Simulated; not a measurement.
# In4O4Ni2, PBE +U: a self-consistent calculation at fixed positions

Program: an electronic-structure code (development build), plane waves with its own PAW datasets. The cell is a known structure type with other elements put in, at an estimated volume. It was generated, and needn't be a real material.

## Input

Lengths are in Å, energies in eV and positions fractional. Keys for the starting density, mixing and convergence are left out.

```yaml
crystal:
  lattice:
    - [0.0, 7.24776143, 0.0]
    - [3.62388072, 0.0, 0.0]
    - [1.81193986, 1.81193986, -5.71765855]
  atoms:
    - { symbol: In, position: [0.17255, 0.3451, 0.3098] }
    - { symbol: In, position: [0.67255, 0.3451, 0.3098] }
    - { symbol: In, position: [0.32745, 0.6549, 0.6902] }
    - { symbol: In, position: [0.82745, 0.6549, 0.6902] }
    - { symbol: O, position: [0.06365, 0.1273, 0.7454] }
    - { symbol: O, position: [0.56365, 0.1273, 0.7454] }
    - { symbol: O, position: [0.43635, 0.8727, 0.2546] }
    - { symbol: O, position: [0.93635, 0.8727, 0.2546] }
    - { symbol: Ni, position: [0.0, 0.0, 0.0], spin: 2.0 }
    - { symbol: Ni, position: [0.5, 0.0, 0.0], spin: -2.0 }
kpoints:
  mp_grid: { grid: [3, 5, 3], shift: [0.5, 0.0, 0.0] }
magnetization:
  spin_polarized: true
  magnetic_field: 267.05
scf:
  occupations: { method: fermi_dirac }
hamiltonian:
  pseudopotentials: { kind: paw }
  xc: pbe
  hubbard:
    projectors: all-electron-ortho-atomic
    sites: [{ species: Ni, l: d, u: 5.45, j: 0.64 }]
basis:
  ecutwfc: 420
```

## Result

- Free energy: -36322.5111 eV per cell, -3632.2511 eV per atom (its zero depends on the PAW datasets)
- Energy extrapolated to zero smearing: -36322.4659 eV per cell
- Valence electrons: 112
- k-points at the start of the run: 23
- Spin: collinear
- Total spin moment of the cell: about 0.1 μB

Electrons near each atom are the smooth valence density's integral over a sphere (radii in Å: In 1.40, O 0.95, Ni 1.38). The spheres may overlap, only waves up to 11 Å⁻¹ are summed, and the values aren't ionic charges. The spin moments are the program's own, from other spheres that don't overlap.

| Atom | Electrons | Spin moment, μB |
|---|---|---|
| In 1 | 11.38 | 0.00 |
| In 2 | 11.38 | 0.00 |
| In 3 | 11.38 | 0.00 |
| In 4 | 11.38 | 0.00 |
| O 5 | 6.03 | 0.12 |
| O 6 | 6.03 | -0.11 |
| O 7 | 6.03 | -0.11 |
| O 8 | 6.03 | 0.12 |
| Ni 9 | 21.00 | 0.64 |
| Ni 10 | 21.00 | -0.62 |

Long-wave Fourier components of the smooth valence density, as its integral over the cell times exp(-iG·r), in electrons:

| h k l | d, Å | Re | Im |
|---|---|---|---|
| 0 0 1 | 5.718 | 16.4 | 0.00 |
| 2 0 0 | 3.455 | 23.1 | 0.00 |
| 0 1 0 | 3.455 | 23.2 | 0.00 |
| 0 1 1 | 3.455 | 23.2 | 0.00 |
| 2 0 1 | 3.455 | 23.1 | 0.00 |
| 0 0 2 | 2.859 | -11.6 | 0.00 |
| 2 0 -1 | 2.626 | 39.3 | 0.00 |
| 0 1 2 | 2.626 | 39.3 | 0.00 |
| 0 1 -1 | 2.626 | 39.3 | 0.00 |
| 2 0 2 | 2.626 | 39.3 | 0.00 |
| 2 -1 0 | 2.562 | 66.8 | 0.00 |
| 2 1 1 | 2.562 | 66.8 | 0.00 |
| 2 1 0 | 2.338 | 14.4 | 0.00 |
| 2 -1 -1 | 2.338 | 14.4 | 0.00 |

This state isn't known to be the ground state.
